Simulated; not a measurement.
# Mn2VGa, PBEsol with spin-orbit coupling: a self-consistent calculation at fixed positions

Program: an electronic-structure code (development build), plane waves with its own PAW datasets. The cell is strained, with displaced atoms. It was generated, and needn't be a real material.

## Input

Lengths are in Å, energies in eV and positions fractional. Keys for the starting density, mixing and convergence are left out.

```yaml
crystal:
  lattice:
    - [-0.006593, 3.129723, 3.120122]
    - [3.135856, -0.020003, 3.133532]
    - [3.122461, 3.129738, -0.006608]
  atoms:
    - { symbol: Mn, position: [0.255869, 0.243098, 0.266294], spin: 4.5, spin_axis: [0.70628, 0.70793, -0.00149] }
    - { symbol: Mn, position: [0.72854, 0.745437, 0.760803], spin: 4.5, spin_axis: [0.70628, 0.70793, -0.00149] }
    - { symbol: V, position: [0.473984, 0.495037, 0.529812], spin: 2, spin_axis: [0.70628, 0.70793, -0.00149] }
    - { symbol: Ga, position: [0.047421, 0.039134, 0.898859] }
kpoints:
  mp_grid: { grid: [5, 5, 5], shift: [0.0, 0.0, 0.0] }
magnetization:
  noncollinear: true
  spin_orbit: true
scf:
  occupations: { method: fermi_dirac }
hamiltonian:
  pseudopotentials: { kind: paw_fr }
  xc: pbesol
basis:
  ecutwfc: 420
```

## Result

- Free energy: -14365.6252 eV per cell, -3591.4063 eV per atom (its zero depends on the PAW datasets)
- Energy extrapolated to zero smearing: -14365.5761 eV per cell
- Valence electrons: 56
- k-points at the start of the run: 125
- Spin: spinor wavefunctions
- Total spin moment of the cell: about (2.9, 2.9, 0.0) μB

Electrons near each atom are the smooth valence density's integral over a sphere (radii in Å: Mn 1.40, V 1.40, Ga 1.40). The spheres may overlap, only waves up to 11 Å⁻¹ are summed, and the values aren't ionic charges. The spin moments are the program's own, under a smooth weight round each atom that overlaps its neighbours', so an atom can show some of a neighbour's spin and they needn't add up to the total.

| Atom | Electrons | Spin moment (x, y, z), μB |
|---|---|---|
| Mn 1 | 14.39 | 1.95, 1.96, 0.00 |
| Mn 2 | 14.40 | 1.99, 2.00, 0.00 |
| V 3 | 12.07 | -1.11, -1.12, 0.00 |
| Ga 4 | 12.31 | 0.02, 0.02, 0.00 |

Long-wave Fourier components of the smooth valence density, as the integral over the cell of the density times exp(-iG·r), in electrons:

| h k l | d, Å | Re | Im |
|---|---|---|---|
| 0 1 0 | 3.637 | 0.45 | -2.73 |
| 0 0 1 | 3.616 | -1.63 | 7.72 |
| 1 0 0 | 3.616 | -1.73 | -4.58 |
| 1 1 1 | 3.606 | 2.77 | 0.84 |
| 1 0 1 | 3.140 | -3.83 | 3.67 |
| 0 1 1 | 3.132 | -4.22 | 3.26 |
| 1 1 0 | 3.130 | -4.81 | -4.98 |
| 1 -1 0 | 2.225 | 30.2 | 0.66 |
| 0 1 -1 | 2.224 | 27.3 | -2.38 |
| 1 2 1 | 2.216 | 30.1 | -0.31 |
| 1 0 -1 | 2.212 | 26.6 | -1.60 |
| 1 1 2 | 2.211 | 28.0 | 2.42 |
| 2 1 1 | 2.210 | 29.6 | 0.34 |
| 1 -1 1 | 1.899 | -1.37 | 4.07 |

This state isn't known to be the ground state.
